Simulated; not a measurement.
# Bi2Se2S, r2SCAN: a self-consistent calculation at fixed positions

Program: an electronic-structure code (development build), plane waves with its own PAW datasets. The cell is a known structure type with other elements put in, at an estimated volume. It was generated, and needn't be a real material.

## Input

Lengths are in Å, energies in eV and positions fractional. Keys for the starting density, mixing and convergence are left out.

```yaml
crystal:
  lattice:
    - [4.102471, 0.0, 0.0]
    - [-2.051236, 3.552849, 0.0]
    - [-2.051236, 1.184283, 9.580602]
  atoms:
    - { symbol: Bi, position: [0.10902, 0.89098, 0.32706] }
    - { symbol: Bi, position: [0.89098, 0.10902, 0.67294] }
    - { symbol: Se, position: [0.71648, 0.28352, 0.14944] }
    - { symbol: Se, position: [0.28352, 0.71648, 0.85056] }
    - { symbol: S, position: [0.5, 0.5, 0.5] }
kpoints:
  mp_grid: { grid: [5, 5, 2], shift: [0.0, 0.0, 0.5] }
magnetization:
  spin_polarized: false
scf:
  occupations: { method: methfessel_paxton, width: 0.0115 }
  lower_state_search: "off"
hamiltonian:
  pseudopotentials: { kind: paw }
  xc: r2scan
basis:
  ecutwfc: 500
```

## Result

- Free energy: -36686.1125 eV per cell, -7337.2225 eV per atom (its zero depends on the PAW datasets)
- Energy extrapolated to zero smearing: -36686.1125 eV per cell
- Valence electrons: 68
- k-points at the start of the run: 15
- Spin: not polarised

Electrons near each atom are the smooth valence density's integral over a sphere (radii in Å: Bi 1.40, Se 1.40, S 1.32). The spheres may overlap, only waves up to 11 Å⁻¹ are summed, and the values aren't ionic charges.

| Atom | Electrons |
|---|---|
| Bi 1 | 12.63 |
| Bi 2 | 12.63 |
| Se 3 | 14.87 |
| Se 4 | 14.87 |
| S 5 | 5.34 |

Long-wave Fourier components of the smooth valence density, as its integral over the cell times exp(-iG·r), in electrons:

| h k l | d, Å | Re | Im |
|---|---|---|---|
| 0 0 1 | 9.581 | -0.27 | 0.00 |
| 0 0 2 | 4.790 | -16.5 | 0.00 |
| 0 1 0 | 3.526 | 5.78 | 0.00 |
| 1 0 0 | 3.526 | 5.78 | 0.00 |
| 1 -1 -1 | 3.526 | 5.78 | 0.00 |
| 0 1 1 | 3.449 | -14.8 | 0.00 |
| 1 0 -1 | 3.449 | -14.8 | 0.00 |
| 1 -1 0 | 3.449 | -14.8 | 0.00 |
| 0 0 3 | 3.193 | -7.82 | 0.00 |
| 0 1 -1 | 3.185 | 2.67 | 0.00 |
| 1 0 1 | 3.185 | 2.67 | 0.00 |
| 1 -1 -2 | 3.185 | 2.67 | 0.00 |
| 0 1 2 | 3.022 | -36.8 | 0.00 |
| 1 0 -2 | 3.022 | -36.8 | 0.00 |

This state isn't known to be the ground state.
